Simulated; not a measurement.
# NS2Cl5Si, BLYP: a self-consistent calculation at fixed positions

Program: an electronic-structure code (development build), plane waves with its own PAW datasets. The cell is a crystal's, with a point defect. It was generated, and needn't be a real material.

## Input

Lengths are in Å, energies in eV and positions fractional. Keys for the starting density, mixing and convergence are left out.

```yaml
crystal:
  lattice:
    - [-0.032321, 0.058646, 7.017387]
    - [4.561999, -3.831178, 3.454357]
    - [4.613677, 3.853746, -3.496868]
  atoms:
    - { symbol: "N", position: [0.001603, 0.509019, 0.50703] }
    - { symbol: S, position: [0.177217, 0.315714, 0.681756] }
    - { symbol: S, position: [0.812937, 0.690371, 0.319664] }
    - { symbol: Cl, position: [0.702236, 0.3113, 0.709384] }
    - { symbol: Si, position: [0.997887, 0.997825, 0.998214] }
    - { symbol: Cl, position: [0.245948, 0.183974, 0.191974] }
    - { symbol: Cl, position: [0.235296, 0.830906, 0.815322] }
    - { symbol: Cl, position: [0.769021, 0.171114, 0.178743] }
    - { symbol: Cl, position: [0.76179, 0.827338, 0.821942] }
kpoints:
  mp_grid: { grid: [4, 3, 3], shift: [0.0, 0.0, 0.5] }
magnetization:
  spin_polarized: false
scf:
  occupations: { method: gaussian, width: 0.0142 }
  lower_state_search: "off"
hamiltonian:
  pseudopotentials: { kind: paw }
  xc: blyp
total_charge: -1
basis:
  ecutwfc: 420
```

## Result

- Free energy: -8260.5502 eV per cell, -917.8389 eV per atom (its zero depends on the PAW datasets)
- Energy extrapolated to zero smearing: -8260.5497 eV per cell
- Valence electrons: 57
- k-points at the start of the run: 19
- Spin: not polarised

Electrons near each atom are the smooth valence density's integral over a sphere (radii in Å: N 1.02, S 1.32, Cl 1.28, Si 1.40). The spheres may overlap, only waves up to 11 Å⁻¹ are summed, and the values aren't ionic charges.

| Atom | Electrons |
|---|---|
| N 1 | 5.71 |
| S 2 | 6.14 |
| S 3 | 6.15 |
| Cl 4 | 6.22 |
| Si 5 | 3.26 |
| Cl 6 | 6.19 |
| Cl 7 | 6.21 |
| Cl 8 | 6.22 |
| Cl 9 | 6.23 |

Long-wave Fourier components of the smooth valence density, as its integral over the cell times exp(-iG·r), in electrons:

| h k l | d, Å | Re | Im |
|---|---|---|---|
| 0 0 1 | 5.932 | 2.47 | 5.88 |
| 0 1 0 | 5.903 | 3.29 | -5.43 |
| 1 0 -1 | 5.599 | -4.22 | 0.31 |
| 1 1 0 | 5.549 | -4.59 | 0.15 |
| 1 0 0 | 5.244 | 10.5 | 5.50 |
| 1 1 -1 | 5.156 | 9.61 | -5.43 |
| 0 1 1 | 4.588 | 6.13 | -0.79 |
| 0 1 -1 | 3.871 | 15.5 | 2.80 |
| 2 1 -1 | 3.508 | -1.53 | 0.83 |
| 1 -1 -1 | 3.459 | 4.31 | 4.80 |
| 1 1 1 | 3.447 | 6.48 | 4.50 |
| 1 0 -2 | 3.445 | 5.54 | -2.98 |
| 1 2 0 | 3.410 | 4.86 | -3.60 |
| 1 -1 0 | 3.200 | -0.84 | -2.35 |

This state isn't known to be the ground state.
